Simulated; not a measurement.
# ZnWF6Sr2, r2SCAN: a self-consistent calculation at fixed positions

Program: an electronic-structure code (development build), plane waves with its own PAW datasets. The cell is a known structure type with other elements put in, then strained and with its atoms displaced. It was generated, and needn't be a real material.

## Input

Lengths are in Å, energies in eV and positions fractional. Keys for the starting density, mixing and convergence are left out.

```yaml
crystal:
  lattice:
    - [-0.006195, 4.063288, 4.070798]
    - [4.077696, -0.007487, 4.072089]
    - [4.072969, 4.059852, -0.002759]
  atoms:
    - { symbol: Zn, position: [0.488655, 0.49954, 0.504437] }
    - { symbol: W, position: [0.008263, 0.000837, 0.992907] }
    - { symbol: F, position: [0.728265, 0.277976, 0.275346] }
    - { symbol: F, position: [0.26368, 0.728017, 0.273379] }
    - { symbol: F, position: [0.286663, 0.72075, 0.719142] }
    - { symbol: F, position: [0.716803, 0.275136, 0.729702] }
    - { symbol: F, position: [0.279288, 0.283908, 0.716008] }
    - { symbol: F, position: [0.72144, 0.712918, 0.275797] }
    - { symbol: Sr, position: [0.262552, 0.245481, 0.246182] }
    - { symbol: Sr, position: [0.75744, 0.74144, 0.749759] }
kpoints:
  mp_grid: { grid: [4, 4, 4], shift: [0.5, 0.0, 0.0] }
magnetization:
  spin_polarized: false
scf:
  occupations: { method: fermi_dirac }
  lower_state_search: "off"
hamiltonian:
  pseudopotentials: { kind: paw }
  xc: r2scan
basis:
  ecutwfc: 500
```

## Result

- Free energy: -25693.3232 eV per cell, -2569.3323 eV per atom (its zero depends on the PAW datasets)
- Energy extrapolated to zero smearing: -25693.2308 eV per cell
- Valence electrons: 88
- k-points at the start of the run: 32
- Spin: not polarised

Electrons near each atom are the smooth valence density's integral over a sphere (radii in Å: Zn 1.40, W 1.40, F 0.96, Sr 1.40). The spheres may overlap, only waves up to 11 Å⁻¹ are summed, and the values aren't ionic charges.

| Atom | Electrons |
|---|---|
| Zn 1 | 13.97 |
| W 2 | 12.48 |
| F 3 | 6.80 |
| F 4 | 6.81 |
| F 5 | 6.83 |
| F 6 | 6.81 |
| F 7 | 6.85 |
| F 8 | 6.80 |
| Sr 9 | 7.99 |
| Sr 10 | 7.99 |

Long-wave Fourier components of the smooth valence density, as its integral over the cell times exp(-iG·r), in electrons:

| h k l | d, Å | Re | Im |
|---|---|---|---|
| 0 1 0 | 4.707 | -6.52 | -0.13 |
| 1 0 0 | 4.705 | -6.09 | -1.23 |
| 0 0 1 | 4.700 | -5.60 | 0.69 |
| 1 1 1 | 4.696 | -5.80 | -0.69 |
| 0 1 1 | 4.078 | 20.2 | -0.56 |
| 1 1 0 | 4.073 | 20.4 | 0.41 |
| 1 0 1 | 4.065 | 20.0 | 0.29 |
| 1 -1 0 | 2.883 | 14.6 | -1.04 |
| 1 0 -1 | 2.882 | 14.8 | 1.14 |
| 1 2 1 | 2.881 | 15.2 | 0.69 |
| 0 1 -1 | 2.879 | 14.8 | 0.15 |
| 2 1 1 | 2.876 | 14.7 | -2.27 |
| 1 1 2 | 2.875 | 14.5 | 0.80 |
| 1 -1 -1 | 2.460 | 0.32 | -1.70 |

This state isn't known to be the ground state.
